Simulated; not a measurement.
# NBiPt3, a composed functional: a self-consistent calculation at fixed positions

Program: an electronic-structure code (development build), plane waves with its own PAW datasets. The cell is a known structure type with other elements put in, at an estimated volume. It was generated, and needn't be a real material.

## Input

Lengths are in Å, energies in eV and positions fractional. Keys for the starting density, mixing and convergence are left out.

```yaml
crystal:
  lattice:
    - [4.364615, 0.0, 0.0]
    - [0.0, 4.364615, 0.0]
    - [0.0, 0.0, 4.364615]
  atoms:
    - { symbol: "N", position: [0.5, 0.5, 0.5] }
    - { symbol: Bi, position: [0.0, 0.0, 0.0] }
    - { symbol: Pt, position: [0.0, 0.5, 0.5] }
    - { symbol: Pt, position: [0.5, 0.0, 0.5] }
    - { symbol: Pt, position: [0.5, 0.5, 0.0] }
kpoints:
  mp_grid: { grid: [3, 3, 3], shift: [0, 0, 0] }
magnetization:
  spin_polarized: false
scf:
  occupations: { method: fermi_dirac }
hamiltonian:
  pseudopotentials: { kind: paw }
  xc: { exchange: pbesol, correlation: pbesol, exx: { coeff: 0.344 } }
basis:
  ecutwfc: 420
```

## Result

The hybrid ran on the mesh above. Its free energy and density were then corrected to a 4×4×4 mesh, by adding the change that a PBEsol run showed between the two meshes.

- Free energy: -49988.7856 eV per cell, -9997.7571 eV per atom (its zero depends on the PAW datasets)
- Valence electrons: 74
- k-points at the start of the run: 4
- Spin: not polarised

Electrons near each atom are the smooth valence density's integral over a sphere (radii in Å: N 1.02, Bi 1.40, Pt 1.40). The spheres may overlap, only waves up to 11 Å⁻¹ are summed, and the values aren't ionic charges.

| Atom | Electrons |
|---|---|
| N 1 | 4.85 |
| Bi 2 | 12.62 |
| Pt 3 | 17.01 |
| Pt 4 | 17.01 |
| Pt 5 | 17.01 |

Long-wave Fourier components of the smooth valence density, as its integral over the cell times exp(-iG·r), in electrons:

| h k l | d, Å | Re | Im |
|---|---|---|---|
| 0 0 1 | 4.365 | -7.46 | 0.00 |
| 0 1 0 | 4.365 | -7.46 | 0.00 |
| 1 0 0 | 4.365 | -7.46 | 0.00 |
| 0 1 1 | 3.086 | 0.12 | 0.00 |
| 0 1 -1 | 3.086 | 0.12 | 0.00 |
| 1 0 1 | 3.086 | 0.12 | 0.00 |
| 1 0 -1 | 3.086 | 0.12 | 0.00 |
| 1 1 0 | 3.086 | 0.12 | 0.00 |
| 1 -1 0 | 3.086 | 0.12 | 0.00 |
| 1 1 1 | 2.520 | 30.6 | 0.00 |
| 1 1 -1 | 2.520 | 30.6 | 0.00 |
| 1 -1 1 | 2.520 | 30.6 | 0.00 |
| 1 -1 -1 | 2.520 | 30.6 | 0.00 |
| 0 0 2 | 2.182 | 29.6 | 0.00 |

This state isn't known to be the ground state.
